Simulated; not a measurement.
# Ni2NdSi2, r2SCAN +U: a self-consistent calculation at fixed positions

Program: an electronic-structure code (development build), plane waves with its own PAW datasets. The cell is a known structure type with other elements put in, at an estimated volume. It was generated, and needn't be a real material.

## Input

Lengths are in Å, energies in eV and positions fractional. Keys for the starting density, mixing and convergence are left out.

```yaml
crystal:
  lattice:
    - [0.0, 4.150139, 0.0]
    - [4.150139, 0.0, 0.0]
    - [2.075069, 2.075069, -4.8833]
  symmetry: { detect: false, time_reversal: true }
  atoms:
    - { symbol: Ni, position: [0.75, 0.25, 0.5] }
    - { symbol: Ni, position: [0.25, 0.75, 0.5] }
    - { symbol: Nd, position: [0.0, 0.0, 0.0] }
    - { symbol: Si, position: [0.375, 0.375, 0.25] }
    - { symbol: Si, position: [0.625, 0.625, 0.75] }
kpoints:
  mp_grid: { grid: [5, 5, 4], shift: [0.0, 0.0, 0.5] }
magnetization:
  spin_polarized: false
scf:
  occupations: { method: fermi_dirac }
hamiltonian:
  pseudopotentials: { kind: paw }
  xc: r2scan
  hubbard:
    projectors: atomic
    sites:
      - { species: Nd, l: f, u_eff: 5.87 }
      - { species: Ni, l: d, u_eff: 1.76 }
basis:
  ecutwfc: 500
```

## Result

- Free energy: -20311.4187 eV per cell, -4062.2837 eV per atom (its zero depends on the PAW datasets)
- Energy extrapolated to zero smearing: -20311.3301 eV per cell
- Valence electrons: 58
- k-points at the start of the run: 50
- Spin: not polarised

Electrons near each atom are the smooth valence density's integral over a sphere (radii in Å: Ni 1.38, Nd 1.40, Si 1.40). The spheres may overlap, only waves up to 11 Å⁻¹ are summed, and the values aren't ionic charges.

| Atom | Electrons |
|---|---|
| Ni 1 | 17.80 |
| Ni 2 | 17.80 |
| Nd 3 | 11.55 |
| Si 4 | 3.54 |
| Si 5 | 3.54 |

Eigenvalues of the Hubbard occupation matrices (for one spin):

- Ni 1 3d: 0.91 0.92 0.92 0.92 0.93
- Ni 2 3d: 0.91 0.92 0.92 0.92 0.93
- Nd 3 4f: 0.00 0.00 0.01 0.01 0.01 0.69 0.99

Long-wave Fourier components of the smooth valence density, as its integral over the cell times exp(-iG·r), in electrons:

| h k l | d, Å | Re | Im |
|---|---|---|---|
| 0 0 1 | 4.883 | -22.1 | 0.00 |
| 0 1 0 | 3.820 | 5.85 | 0.00 |
| 1 0 0 | 3.820 | 5.85 | 0.00 |
| 0 1 1 | 3.820 | 5.87 | 0.00 |
| 1 0 1 | 3.820 | 5.86 | 0.00 |
| 1 -1 0 | 2.935 | -18.8 | 0.00 |
| 1 1 1 | 2.935 | -18.8 | 0.00 |
| 0 1 -1 | 2.562 | 6.07 | 0.00 |
| 1 0 -1 | 2.562 | 6.05 | 0.00 |
| 0 1 2 | 2.562 | 6.09 | 0.00 |
| 1 0 2 | 2.562 | 6.05 | 0.00 |
| 1 1 0 | 2.515 | 29.9 | 0.00 |
| 1 -1 1 | 2.515 | 29.9 | 0.00 |
| 1 -1 -1 | 2.515 | 29.9 | 0.00 |

This state isn't known to be the ground state.
